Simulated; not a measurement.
# RhZn, r2SCAN: a self-consistent calculation at fixed positions

Program: an electronic-structure code (development build), plane waves with its own PAW datasets. The cell is a known structure type with other elements put in, then strained and with its atoms displaced. It was generated, and needn't be a real material.

## Input

Lengths are in Å, energies in eV and positions fractional. Keys for the starting density, mixing and convergence are left out.

```yaml
crystal:
  lattice:
    - [2.828711, -0.019679, -0.042967]
    - [-0.019679, 2.765285, -0.037992]
    - [-0.052659, -0.046562, 3.491738]
  atoms:
    - { symbol: Rh, position: [0.956248, 0.04997, 0.051899] }
    - { symbol: Zn, position: [0.508892, 0.645605, 0.517586] }
kpoints:
  mp_grid: { grid: [6, 6, 5], shift: [0.5, 0.5, 0.5] }
magnetization:
  spin_polarized: false
scf:
  occupations: { method: methfessel_paxton, width: 0.0447 }
  lower_state_search: "off"
hamiltonian:
  pseudopotentials: { kind: paw }
  xc: r2scan
basis:
  ecutwfc: 500
```

## Result

- Free energy: -9741.3254 eV per cell, -4870.6627 eV per atom (its zero depends on the PAW datasets)
- Energy extrapolated to zero smearing: -9741.3252 eV per cell
- Valence electrons: 29
- k-points at the start of the run: 90
- Spin: not polarised

Electrons near each atom are the smooth valence density's integral over a sphere (radii in Å: Rh 1.40, Zn 1.40). The spheres may overlap, only waves up to 11 Å⁻¹ are summed, and the values aren't ionic charges.

| Atom | Electrons |
|---|---|
| Rh 1 | 16.41 |
| Zn 2 | 11.68 |

Long-wave Fourier components of the smooth valence density, as the integral over the cell of the density times exp(-iG·r), in electrons:

| h k l | d, Å | Re | Im |
|---|---|---|---|
| 0 0 1 | 3.490 | 2.32 | -2.86 |
| 1 0 0 | 2.828 | 1.65 | 3.25 |
| 0 1 0 | 2.764 | 4.59 | 3.34 |
| 1 0 -1 | 2.230 | 13.4 | 4.79 |
| 0 1 -1 | 2.196 | 12.4 | -4.85 |
| 1 0 1 | 2.165 | 14.2 | -1.51 |
| 0 1 1 | 2.139 | 9.38 | -10.2 |
| 1 -1 0 | 1.991 | 9.69 | 8.52 |
| 1 1 0 | 1.962 | 10.0 | -5.43 |
| 0 0 2 | 1.745 | 9.67 | -4.41 |
| 1 1 -1 | 1.741 | 1.37 | 5.78 |
| 1 -1 -1 | 1.731 | 0.00 | -0.51 |
| 1 -1 1 | 1.728 | 0.90 | -2.46 |
| 1 1 1 | 1.681 | 2.02 | 3.07 |

This state isn't known to be the ground state.
